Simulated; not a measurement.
# Co2La2H2, PBE: a self-consistent calculation at fixed positions

Program: an electronic-structure code (development build), plane waves with its own PAW datasets. The cell is a known structure type with other elements put in, then strained and with its atoms displaced. It was generated, and needn't be a real material.

## Input

Lengths are in Å, energies in eV and positions fractional. Keys for the starting density, mixing and convergence are left out.

```yaml
crystal:
  lattice:
    - [3.935172, 0.020662, 0.02187]
    - [0.020662, 3.929137, -0.02303]
    - [0.036648, -0.038593, 6.571355]
  atoms:
    - { symbol: Co, position: [0.013711, 0.038833, 0.994003] }
    - { symbol: Co, position: [0.510283, 0.497385, 0.007299] }
    - { symbol: La, position: [0.966083, 0.530305, 0.321595] }
    - { symbol: La, position: [0.484146, 0.00502, 0.667567] }
    - { symbol: H, position: [0.011802, 0.503881, 0.812777] }
    - { symbol: H, position: [0.503079, 0.004991, 0.160159] }
kpoints:
  mp_grid: { grid: [5, 5, 3], shift: [0.0, 0.5, 0.5] }
magnetization:
  spin_polarized: false
scf:
  occupations: { method: gaussian, width: 0.0502 }
  lower_state_search: "off"
hamiltonian:
  pseudopotentials: { kind: paw }
  xc: pbe
basis:
  ecutwfc: 420
```

## Result

- Free energy: -22782.3734 eV per cell, -3797.0622 eV per atom (its zero depends on the PAW datasets)
- Energy extrapolated to zero smearing: -22782.3671 eV per cell
- Valence electrons: 58
- k-points at the start of the run: 38
- Spin: not polarised

Electrons near each atom are the smooth valence density's integral over a sphere (radii in Å: Co 1.39, La 1.40, H 0.66). The spheres may overlap, only waves up to 11 Å⁻¹ are summed, and the values aren't ionic charges.

| Atom | Electrons |
|---|---|
| Co 1 | 16.46 |
| Co 2 | 16.47 |
| La 3 | 8.36 |
| La 4 | 8.33 |
| H 5 | 0.53 |
| H 6 | 0.53 |

Long-wave Fourier components of the smooth valence density, as its integral over the cell times exp(-iG·r), in electrons:

| h k l | d, Å | Re | Im |
|---|---|---|---|
| 0 0 1 | 6.571 | 24.6 | -0.33 |
| 1 0 0 | 3.935 | -0.10 | 0.31 |
| 0 1 0 | 3.929 | -0.36 | -2.75 |
| 1 0 1 | 3.393 | 1.71 | -6.65 |
| 0 1 -1 | 3.390 | -1.66 | -12.2 |
| 1 0 -1 | 3.359 | -1.29 | 5.53 |
| 0 1 1 | 3.355 | 0.43 | 4.52 |
| 0 0 2 | 3.285 | 20.1 | -0.74 |
| 1 1 0 | 2.795 | 15.4 | -4.76 |
| 1 -1 0 | 2.766 | 16.2 | -0.84 |
| 1 1 -1 | 2.572 | 24.4 | -4.08 |
| 1 1 1 | 2.572 | 24.8 | -4.23 |
| 1 -1 1 | 2.564 | 24.1 | 1.28 |
| 1 0 2 | 2.536 | -0.99 | 6.95 |

This state isn't known to be the ground state.
